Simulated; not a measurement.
# Cd2O4Br2Sr2, r2SCAN: a self-consistent calculation at fixed positions

Program: an electronic-structure code (development build), plane waves with its own PAW datasets. The cell is a known structure type with other elements put in, then strained and with its atoms displaced. It was generated, and needn't be a real material.

## Input

Lengths are in Å, energies in eV and positions fractional. Keys for the starting density, mixing and convergence are left out.

```yaml
crystal:
  lattice:
    - [5.796071, -0.04595, 0.046201]
    - [2.949121, -6.437284, -0.057664]
    - [-0.045227, -0.071113, -5.651079]
  atoms:
    - { symbol: Cd, position: [0.096506, 0.834646, 0.759933] }
    - { symbol: Cd, position: [0.92987, 0.1458, 0.257475] }
    - { symbol: O, position: [0.250258, 0.996949, 0.999399] }
    - { symbol: O, position: [0.748701, 0.989814, 0.500256] }
    - { symbol: O, position: [0.740172, 0.009571, 0.014928] }
    - { symbol: O, position: [0.251308, 0.000111, 0.479602] }
    - { symbol: Br, position: [0.727306, 0.508646, 0.747846] }
    - { symbol: Br, position: [0.239315, 0.492903, 0.249828] }
    - { symbol: Sr, position: [0.38735, 0.21859, 0.760857] }
    - { symbol: Sr, position: [0.605925, 0.790924, 0.230445] }
kpoints:
  mp_grid: { grid: [4, 3, 3], shift: [0.0, 0.0, 0.0] }
magnetization:
  spin_polarized: false
scf:
  occupations: { method: fermi_dirac }
  lower_state_search: "off"
hamiltonian:
  pseudopotentials: { kind: paw }
  xc: r2scan
basis:
  ecutwfc: 500
```

## Result

- Free energy: -31511.5675 eV per cell, -3151.1567 eV per atom (its zero depends on the PAW datasets)
- Energy extrapolated to zero smearing: -31511.4645 eV per cell
- Valence electrons: 98
- k-points at the start of the run: 19
- Spin: not polarised

Electrons near each atom are the smooth valence density's integral over a sphere (radii in Å: Cd 1.40, O 0.95, Br 1.40, Sr 1.40). The spheres may overlap, only waves up to 11 Å⁻¹ are summed, and the values aren't ionic charges.

| Atom | Electrons |
|---|---|
| Cd 1 | 18.52 |
| Cd 2 | 18.68 |
| O 3 | 5.59 |
| O 4 | 5.50 |
| O 5 | 5.56 |
| O 6 | 5.55 |
| Br 7 | 6.08 |
| Br 8 | 6.08 |
| Sr 9 | 8.06 |
| Sr 10 | 8.15 |

Long-wave Fourier components of the smooth valence density, as its integral over the cell times exp(-iG·r), in electrons:

| h k l | d, Å | Re | Im |
|---|---|---|---|
| 0 1 0 | 6.412 | 35.1 | 1.33 |
| 0 0 1 | 5.649 | 1.69 | -1.24 |
| 1 1 0 | 5.313 | 18.7 | -0.60 |
| 1 0 0 | 5.249 | 17.3 | -2.73 |
| 0 1 1 | 4.293 | -13.9 | -1.91 |
| 0 1 -1 | 4.186 | 14.8 | 4.32 |
| 1 0 -1 | 3.894 | -15.3 | 1.18 |
| 1 1 -1 | 3.879 | 12.3 | -0.67 |
| 1 1 1 | 3.862 | -12.6 | 1.77 |
| 1 0 1 | 3.798 | 13.2 | -2.73 |
| 1 2 0 | 3.467 | 8.81 | -0.03 |
| 1 -1 0 | 3.414 | 6.94 | -0.05 |
| 0 2 0 | 3.206 | 5.62 | -0.61 |
| 1 2 1 | 2.969 | -39.1 | -0.15 |

This state isn't known to be the ground state.
